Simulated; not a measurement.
# Se4Y4F4, a composed functional: a self-consistent calculation at fixed positions

Program: an electronic-structure code (development build), plane waves with its own PAW datasets. The cell is a slab in vacuum. It was generated, and needn't be a real material. It carries a charge of +2 e.

## Input

Lengths are in Å, energies in eV and positions fractional. Keys for the starting density, mixing and convergence are left out.

```yaml
crystal:
  lattice:
    - [6.271779, 0.0, 0.0]
    - [-0.000423, 4.053888, 0.0]
    - [0.0, 0.0, 19.571867]
  atoms:
    - { symbol: Se, position: [0.231435, 0.245154, 0.407377] }
    - { symbol: Se, position: [0.753673, 0.73293, 0.477444] }
    - { symbol: Se, position: [0.266859, 0.243515, 0.154751] }
    - { symbol: Se, position: [0.730249, 0.787076, 0.23537] }
    - { symbol: "Y", position: [0.034815, 0.272377, 0.270886] }
    - { symbol: "Y", position: [0.988241, 0.762445, 0.108656] }
    - { symbol: "Y", position: [0.452226, 0.28857, 0.023779] }
    - { symbol: "Y", position: [0.496593, 0.728668, 0.363329] }
    - { symbol: F, position: [0.147378, 0.734849, 0.428534] }
    - { symbol: F, position: [0.887527, 0.270726, 0.455803] }
    - { symbol: F, position: [0.398081, 0.78032, 0.17852] }
    - { symbol: F, position: [0.584713, 0.228796, 0.215946] }
kpoints:
  mp_grid: { grid: [3, 5, 1], shift: [0.5, 0.0, 0.0] }
magnetization:
  spin_polarized: false
scf:
  occupations: { method: fermi_dirac }
  lower_state_search: "off"
hamiltonian:
  pseudopotentials: { kind: paw }
  xc: { exchange: r2scan, correlation: pbesol }
total_charge: 2
basis:
  ecutwfc: 500
```

## Result

- Free energy: -40647.9065 eV per cell, -3387.3255 eV per atom (its zero depends on the PAW datasets)
- Energy extrapolated to zero smearing: -40647.7815 eV per cell
- Valence electrons: 134
- k-points at the start of the run: 8
- Spin: not polarised

Electrons near each atom are the smooth valence density's integral over a sphere (radii in Å: Se 1.40, Y 1.40, F 0.96). The spheres may overlap, only waves up to 11 Å⁻¹ are summed, and the values aren't ionic charges.

| Atom | Electrons |
|---|---|
| Se 1 | 15.02 |
| Se 2 | 14.57 |
| Se 3 | 15.21 |
| Se 4 | 15.14 |
| Y 5 | 8.77 |
| Y 6 | 8.68 |
| Y 7 | 8.56 |
| Y 8 | 8.78 |
| F 9 | 6.68 |
| F 10 | 6.61 |
| F 11 | 6.72 |
| F 12 | 6.72 |

Long-wave Fourier components of the smooth valence density, as the integral over the cell of the density times exp(-iG·r), in electrons:

| h k l | d, Å | Re | Im |
|---|---|---|---|
| 0 0 1 | 19.572 | -16.7 | -84.4 |
| 0 0 2 | 9.786 | -0.69 | 1.30 |
| 0 0 3 | 6.524 | -30.7 | -22.7 |
| 1 0 0 | 6.272 | -2.92 | -5.73 |
| 1 0 1 | 5.973 | -18.2 | -7.46 |
| 1 0 -1 | 5.973 | -4.65 | -14.2 |
| 1 0 2 | 5.280 | 4.88 | 2.27 |
| 1 0 -2 | 5.280 | 7.08 | -5.41 |
| 0 0 4 | 4.893 | 7.06 | 40.5 |
| 1 0 3 | 4.521 | -33.3 | -15.8 |
| 1 0 -3 | 4.521 | 18.7 | 0.46 |
| 0 1 0 | 4.054 | 0.19 | -0.08 |
| 0 1 1 | 3.970 | 1.85 | -13.9 |
| 0 1 -1 | 3.970 | 4.30 | -7.56 |

This state isn't known to be the ground state.
